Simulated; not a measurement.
# O8Mg2Na4Si2, a composed functional: a self-consistent calculation at fixed positions

Program: an electronic-structure code (development build), plane waves with its own PAW datasets. The cell is a slab in vacuum. It was generated, and needn't be a real material.

## Input

Lengths are in Å, energies in eV and positions fractional. Keys for the starting density, mixing and convergence are left out.

```yaml
crystal:
  lattice:
    - [5.606104, 0.0, 0.0]
    - [0.053887, 5.303846, 0.0]
    - [0.0, 0.0, 22.89747621]
  atoms:
    - { symbol: O, position: [0.601705, 0.449868, 0.60993231] }
    - { symbol: O, position: [0.394853, 0.946142, 0.4564838] }
    - { symbol: O, position: [0.718589, 0.318663, 0.47507329] }
    - { symbol: O, position: [0.282016, 0.82147, 0.62878005] }
    - { symbol: Mg, position: [0.183362, 0.998266, 0.38965348] }
    - { symbol: Mg, position: [0.825654, 0.518133, 0.53569768] }
    - { symbol: O, position: [0.210735, 0.368221, 0.37121995] }
    - { symbol: O, position: [0.788655, 0.878767, 0.52300074] }
    - { symbol: O, position: [0.173007, 0.455661, 0.56172267] }
    - { symbol: O, position: [0.834854, 0.904125, 0.40331304] }
    - { symbol: Na, position: [0.189101, 0.025301, 0.54537399] }
    - { symbol: Na, position: [0.806743, 0.470087, 0.38339605] }
    - { symbol: Na, position: [0.674964, 0.019082, 0.62099925] }
    - { symbol: Na, position: [0.320861, 0.498121, 0.46613399] }
    - { symbol: Si, position: [0.690959, 0.008514, 0.46225883] }
    - { symbol: Si, position: [0.323533, 0.510815, 0.61956147] }
kpoints:
  mp_grid: { grid: [3, 4, 1], shift: [0.5, 0.0, 0.0] }
magnetization:
  spin_polarized: false
scf:
  occupations: { method: fermi_dirac, width: 0.0459 }
  lower_state_search: "off"
hamiltonian:
  pseudopotentials: { kind: paw }
  xc: { exchange: r2scan, correlation: pbe }
efield:
  axis: 3
  dipole_correction: true
  amplitude: -0.167
basis:
  ecutwfc: 500
```

## Result

- Free energy: -15647.5615 eV per cell, -977.9726 eV per atom (its zero depends on the PAW datasets)
- Energy extrapolated to zero smearing: -15647.5312 eV per cell
- Valence electrons: 112
- k-points at the start of the run: 7
- Spin: not polarised

Electrons near each atom are the smooth valence density's integral over a sphere (radii in Å: O 0.95, Mg 1.40, Na 1.40, Si 1.40). The spheres may overlap, only waves up to 11 Å⁻¹ are summed, and the values aren't ionic charges.

| Atom | Electrons |
|---|---|
| O 1 | 5.83 |
| O 2 | 5.84 |
| O 3 | 5.89 |
| O 4 | 5.73 |
| Mg 5 | 9.30 |
| Mg 6 | 9.74 |
| O 7 | 5.55 |
| O 8 | 5.88 |
| O 9 | 5.88 |
| O 10 | 5.82 |
| Na 11 | 8.40 |
| Na 12 | 8.32 |
| Na 13 | 8.23 |
| Na 14 | 8.35 |
| Si 15 | 6.57 |
| Si 16 | 6.09 |

Long-wave Fourier components of the smooth valence density, as its integral over the cell times exp(-iG·r), in electrons:

| h k l | d, Å | Re | Im |
|---|---|---|---|
| 0 0 1 | 22.898 | -95.3 | -0.61 |
| 0 0 2 | 11.449 | 53.8 | 1.06 |
| 0 0 3 | 7.633 | -8.70 | -0.77 |
| 0 0 4 | 5.724 | -19.9 | -0.97 |
| 1 0 0 | 5.606 | 1.08 | -0.53 |
| 1 0 1 | 5.445 | -3.47 | -9.02 |
| 1 0 -1 | 5.445 | 1.12 | 8.02 |
| 0 1 0 | 5.304 | -0.55 | -1.23 |
| 0 1 1 | 5.167 | -3.67 | 2.02 |
| 0 1 -1 | 5.167 | 5.55 | -0.02 |
| 1 0 2 | 5.035 | 4.58 | 13.1 |
| 1 0 -2 | 5.035 | -2.13 | -7.79 |
| 0 1 2 | 4.812 | 3.71 | -0.29 |
| 0 1 -2 | 4.812 | -7.89 | -0.59 |

This state isn't known to be the ground state.
